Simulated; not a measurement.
# RbIr, LDA with spin-orbit coupling: a self-consistent calculation at fixed positions

Program: an electronic-structure code (development build), plane waves with its own PAW datasets. The cell is a known structure type with other elements put in, at an estimated volume. It was generated, and needn't be a real material.

## Input

Lengths are in Å, energies in eV and positions fractional. Keys for the starting density, mixing and convergence are left out.

```yaml
crystal:
  lattice:
    - [3.67461535, 0.0, 0.0]
    - [0.0, 3.67461535, 0.0]
    - [0.0, 0.0, 3.67461535]
  atoms:
    - { symbol: Rb, position: [0.5, 0.5, 0.5] }
    - { symbol: Ir, position: [0.0, 0.0, 0.0], spin: 1, spin_axis: [0.0, 0.0, 1.0] }
kpoints:
  mp_grid: { grid: [5, 5, 5], shift: [0.0, 0.0, 0.0] }
magnetization:
  noncollinear: true
  spin_orbit: true
scf:
  occupations: { method: fermi_dirac, width: 0.0427 }
hamiltonian:
  pseudopotentials: { kind: paw_fr }
  xc: lda
basis:
  ecutwfc: 420
```

## Result

- Free energy: -14861.2183 eV per cell, -7430.6091 eV per atom (its zero depends on the PAW datasets)
- Energy extrapolated to zero smearing: -14861.2066 eV per cell
- Valence electrons: 26
- k-points at the start of the run: 18
- Spin: spinor wavefunctions
- Total spin moment of the cell: about (0.0, 0.0, 0.7) μB

Electrons near each atom are the smooth valence density's integral over a sphere (radii in Å: Rb 1.40, Ir 1.40). The spheres may overlap, only waves up to 11 Å⁻¹ are summed, and the values aren't ionic charges. The spin moments are the program's own, under a smooth weight round each atom that overlaps its neighbours', so an atom can show some of a neighbour's spin and they needn't add up to the total.

| Atom | Electrons | Spin moment (x, y, z), μB |
|---|---|---|
| Rb 1 | 7.59 | 0.00, 0.00, 0.01 |
| Ir 2 | 15.57 | 0.00, 0.00, 0.48 |

Long-wave Fourier components of the smooth valence density, as its integral over the cell times exp(-iG·r), in electrons:

| h k l | d, Å | Re | Im |
|---|---|---|---|
| 0 0 1 | 3.675 | 6.58 | 0.00 |
| 0 1 0 | 3.675 | 6.58 | 0.00 |
| 1 0 0 | 3.675 | 6.58 | 0.00 |
| 0 1 1 | 2.598 | 11.8 | 0.00 |
| 0 1 -1 | 2.598 | 11.8 | 0.00 |
| 1 0 1 | 2.598 | 11.8 | 0.00 |
| 1 0 -1 | 2.598 | 11.8 | 0.00 |
| 1 1 0 | 2.598 | 11.8 | 0.00 |
| 1 -1 0 | 2.598 | 11.8 | 0.00 |
| 1 1 1 | 2.122 | 4.17 | 0.00 |
| 1 1 -1 | 2.122 | 4.17 | 0.00 |
| 1 -1 1 | 2.122 | 4.17 | 0.00 |
| 1 -1 -1 | 2.122 | 4.17 | 0.00 |
| 0 0 2 | 1.837 | 6.19 | 0.00 |

This state isn't known to be the ground state.
